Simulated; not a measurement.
# CdCl, a composed functional: a self-consistent calculation at fixed positions

Program: an electronic-structure code (development build), plane waves with its own PAW datasets. The cell is a known structure type with other elements put in, then strained and with its atoms displaced. It was generated, and needn't be a real material.

## Input

Lengths are in Å, energies in eV and positions fractional. Keys for the starting density, mixing and convergence are left out.

```yaml
crystal:
  lattice:
    - [0.012186, 2.783526, 2.780573]
    - [2.795943, 0.004313, 2.788447]
    - [2.782, 2.777456, 0.018256]
  atoms:
    - { symbol: Cd, position: [0.996069, 0.000472, 0.02774] }
    - { symbol: Cl, position: [0.489535, 0.493156, 0.509455] }
kpoints:
  mp_grid: { grid: [3, 3, 3], shift: [0, 0, 0] }
magnetization:
  spin_polarized: false
scf:
  occupations: { method: fermi_dirac, width: 0.0377 }
hamiltonian:
  pseudopotentials: { kind: paw }
  xc: { exchange: pbe, correlation: pbe, exx: { coeff: 0.284 } }
basis:
  ecutwfc: 420
```

## Result

The hybrid ran on the mesh above. Its free energy and density were then corrected to a 6×6×6 mesh, by adding the change that a PBE run showed between the two meshes.

- Free energy: -9338.7323 eV per cell, -4669.3661 eV per atom (its zero depends on the PAW datasets)
- Valence electrons: 27
- k-points at the start of the run: 14
- Spin: not polarised

Electrons near each atom are the smooth valence density's integral over a sphere (radii in Å: Cd 1.40, Cl 1.28). The spheres may overlap, only waves up to 11 Å⁻¹ are summed, and the values aren't ionic charges.

| Atom | Electrons |
|---|---|
| Cd 1 | 18.63 |
| Cl 2 | 6.26 |

Long-wave Fourier components of the smooth valence density, as its integral over the cell times exp(-iG·r), in electrons:

| h k l | d, Å | Re | Im |
|---|---|---|---|
| 1 1 1 | 3.222 | 10.1 | -2.33 |
| 0 1 0 | 3.215 | 10.3 | -0.20 |
| 1 0 0 | 3.203 | 10.2 | 0.10 |
| 0 0 1 | 3.194 | 10.0 | -2.20 |
| 0 1 1 | 2.783 | 15.7 | -2.30 |
| 1 0 1 | 2.778 | 15.7 | -1.87 |
| 1 1 0 | 2.775 | 15.9 | 0.62 |
| 1 2 1 | 1.974 | 10.4 | -1.29 |
| 2 1 1 | 1.967 | 10.3 | -1.01 |
| 1 -1 0 | 1.967 | 10.4 | 0.28 |
| 1 1 2 | 1.966 | 9.91 | -2.94 |
| 0 1 -1 | 1.960 | 10.2 | 1.68 |
| 1 0 -1 | 1.956 | 10.1 | 1.95 |
| 1 2 2 | 1.682 | 6.28 | -2.38 |

This state isn't known to be the ground state.
